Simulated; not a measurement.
# Zn2Al4F8, a composed functional: a self-consistent calculation at fixed positions

Program: an electronic-structure code (development build), plane waves with its own PAW datasets. The cell is a known structure type with other elements put in, at an estimated volume. It was generated, and needn't be a real material.

## Input

Lengths are in Å, energies in eV and positions fractional. Keys for the starting density, mixing and convergence are left out.

```yaml
crystal:
  lattice:
    - [0.0, 4.304451, 4.304451]
    - [4.304451, 0.0, 4.304451]
    - [4.304451, 4.304451, 0.0]
  atoms:
    - { symbol: Zn, position: [0.125, 0.125, 0.125] }
    - { symbol: Zn, position: [0.875, 0.875, 0.875] }
    - { symbol: Al, position: [0.5, 0.5, 0.5] }
    - { symbol: Al, position: [0.0, 0.5, 0.5] }
    - { symbol: Al, position: [0.5, 0.5, 0.0] }
    - { symbol: Al, position: [0.5, 0.0, 0.5] }
    - { symbol: F, position: [0.2643, 0.2643, 0.2643] }
    - { symbol: F, position: [0.2929, 0.7357, 0.7357] }
    - { symbol: F, position: [0.2643, 0.2643, 0.7071] }
    - { symbol: F, position: [0.7357, 0.2929, 0.7357] }
    - { symbol: F, position: [0.7071, 0.2643, 0.2643] }
    - { symbol: F, position: [0.7357, 0.7357, 0.7357] }
    - { symbol: F, position: [0.2643, 0.7071, 0.2643] }
    - { symbol: F, position: [0.7357, 0.7357, 0.2929] }
kpoints:
  mp_grid: { grid: [4, 4, 4], shift: [0.0, 0.0, 0.0] }
magnetization:
  spin_polarized: false
scf:
  occupations: { method: fermi_dirac, width: 0.0508 }
  lower_state_search: "off"
hamiltonian:
  pseudopotentials: { kind: paw }
  xc: { exchange: { rpbe: 0.58, pbe: 0.42 }, correlation: vwn5 }
basis:
  ecutwfc: 420
```

## Result

- Free energy: -15465.9844 eV per cell, -1104.7132 eV per atom (its zero depends on the PAW datasets)
- Energy extrapolated to zero smearing: -15465.9631 eV per cell
- Valence electrons: 92
- k-points at the start of the run: 8
- Spin: not polarised

Electrons near each atom are the smooth valence density's integral over a sphere (radii in Å: Zn 1.40, Al 1.40, F 0.96). The spheres may overlap, only waves up to 11 Å⁻¹ are summed, and the values aren't ionic charges.

| Atom | Electrons |
|---|---|
| Zn 1 | 11.53 |
| Zn 2 | 11.53 |
| Al 3 | 2.59 |
| Al 4 | 2.59 |
| Al 5 | 2.59 |
| Al 6 | 2.59 |
| F 7 | 6.82 |
| F 8 | 6.82 |
| F 9 | 6.82 |
| F 10 | 6.82 |
| F 11 | 6.82 |
| F 12 | 6.82 |
| F 13 | 6.82 |
| F 14 | 6.82 |

Long-wave Fourier components of the smooth valence density, as its integral over the cell times exp(-iG·r), in electrons:

| h k l | d, Å | Re | Im |
|---|---|---|---|
| 0 0 1 | 4.970 | 4.89 | 0.00 |
| 0 1 0 | 4.970 | 4.89 | 0.00 |
| 1 0 0 | 4.970 | 4.89 | 0.00 |
| 1 1 1 | 4.970 | -4.89 | 0.00 |
| 0 1 -1 | 3.044 | 18.6 | 0.00 |
| 1 0 -1 | 3.044 | 18.6 | 0.00 |
| 1 1 2 | 3.044 | -18.6 | 0.00 |
| 1 2 1 | 3.044 | -18.6 | 0.00 |
| 1 -1 0 | 3.044 | 18.6 | 0.00 |
| 2 1 1 | 3.044 | -18.6 | 0.00 |
| 0 1 2 | 2.596 | -9.48 | 0.00 |
| 0 2 1 | 2.596 | -9.48 | 0.00 |
| 1 0 2 | 2.596 | -9.48 | 0.00 |
| 1 1 -1 | 2.596 | 9.48 | 0.00 |

This state isn't known to be the ground state.
